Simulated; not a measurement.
# Au3Y3In3, a composed functional: a self-consistent calculation at fixed positions

Program: an electronic-structure code (development build), plane waves with its own PAW datasets. The cell is strained, with displaced atoms. It was generated, and needn't be a real material.

## Input

Lengths are in Å, energies in eV and positions fractional. Keys for the starting density, mixing and convergence are left out.

```yaml
crystal:
  lattice:
    - [3.720277, 6.469944, 0.259972]
    - [-4.080335, 6.677823, 0.1237]
    - [0.069226, 0.112528, 4.014438]
  atoms:
    - { symbol: Au, position: [0.317028, 0.339037, 0.014147] }
    - { symbol: Au, position: [0.678358, 0.600265, 0.049487] }
    - { symbol: "Y", position: [0.560645, 0.38564, 0.589131] }
    - { symbol: "Y", position: [0.39988, 0.989397, 0.499545] }
    - { symbol: "Y", position: [0.978591, 0.585943, 0.447701] }
    - { symbol: Au, position: [0.979921, 0.003557, 0.523564] }
    - { symbol: In, position: [0.254886, 0.746069, 0.020052] }
    - { symbol: In, position: [0.711452, 0.061445, 0.998276] }
    - { symbol: In, position: [0.943843, 0.242454, 0.940614] }
kpoints:
  mp_grid: { grid: [3, 3, 5], shift: [0.0, 0.5, 0.0] }
magnetization:
  spin_polarized: false
scf:
  occupations: { method: fermi_dirac }
  lower_state_search: "off"
hamiltonian:
  pseudopotentials: { kind: paw }
  xc: { exchange: { rpbe: 0.69, slater: 0.31 }, correlation: pbesol }
basis:
  ecutwfc: 420
```

## Result

- Free energy: -67279.1839 eV per cell, -7475.4649 eV per atom (its zero depends on the PAW datasets)
- Energy extrapolated to zero smearing: -67279.1134 eV per cell
- Valence electrons: 129
- k-points at the start of the run: 23
- Spin: not polarised

Electrons near each atom are the smooth valence density's integral over a sphere (radii in Å: Au 1.40, Y 1.40, In 1.40). The spheres may overlap, only waves up to 11 Å⁻¹ are summed, and the values aren't ionic charges.

| Atom | Electrons |
|---|---|
| Au 1 | 18.03 |
| Au 2 | 18.00 |
| Y 3 | 9.10 |
| Y 4 | 8.77 |
| Y 5 | 8.82 |
| Au 6 | 18.12 |
| In 7 | 11.56 |
| In 8 | 11.78 |
| In 9 | 11.81 |

Long-wave Fourier components of the smooth valence density, as its integral over the cell times exp(-iG·r), in electrons:

| h k l | d, Å | Re | Im |
|---|---|---|---|
| 0 1 0 | 6.866 | -0.63 | -9.89 |
| 1 1 0 | 6.559 | 15.1 | 0.64 |
| 1 0 0 | 6.539 | 3.29 | 4.81 |
| 0 0 1 | 4.007 | 21.8 | 0.24 |
| 1 2 0 | 3.906 | 30.5 | 8.44 |
| 1 -1 0 | 3.894 | 15.2 | 0.22 |
| 2 1 0 | 3.725 | 25.9 | 1.06 |
| 1 0 1 | 3.513 | -15.5 | 3.27 |
| 1 1 1 | 3.512 | -5.47 | 6.68 |
| 0 1 -1 | 3.464 | -28.0 | -11.3 |
| 0 1 1 | 3.458 | -10.4 | -0.73 |
| 0 2 0 | 3.433 | 10.1 | -6.83 |
| 1 1 -1 | 3.334 | -3.90 | -9.82 |
| 1 0 -1 | 3.329 | -13.3 | -1.01 |

This state isn't known to be the ground state.
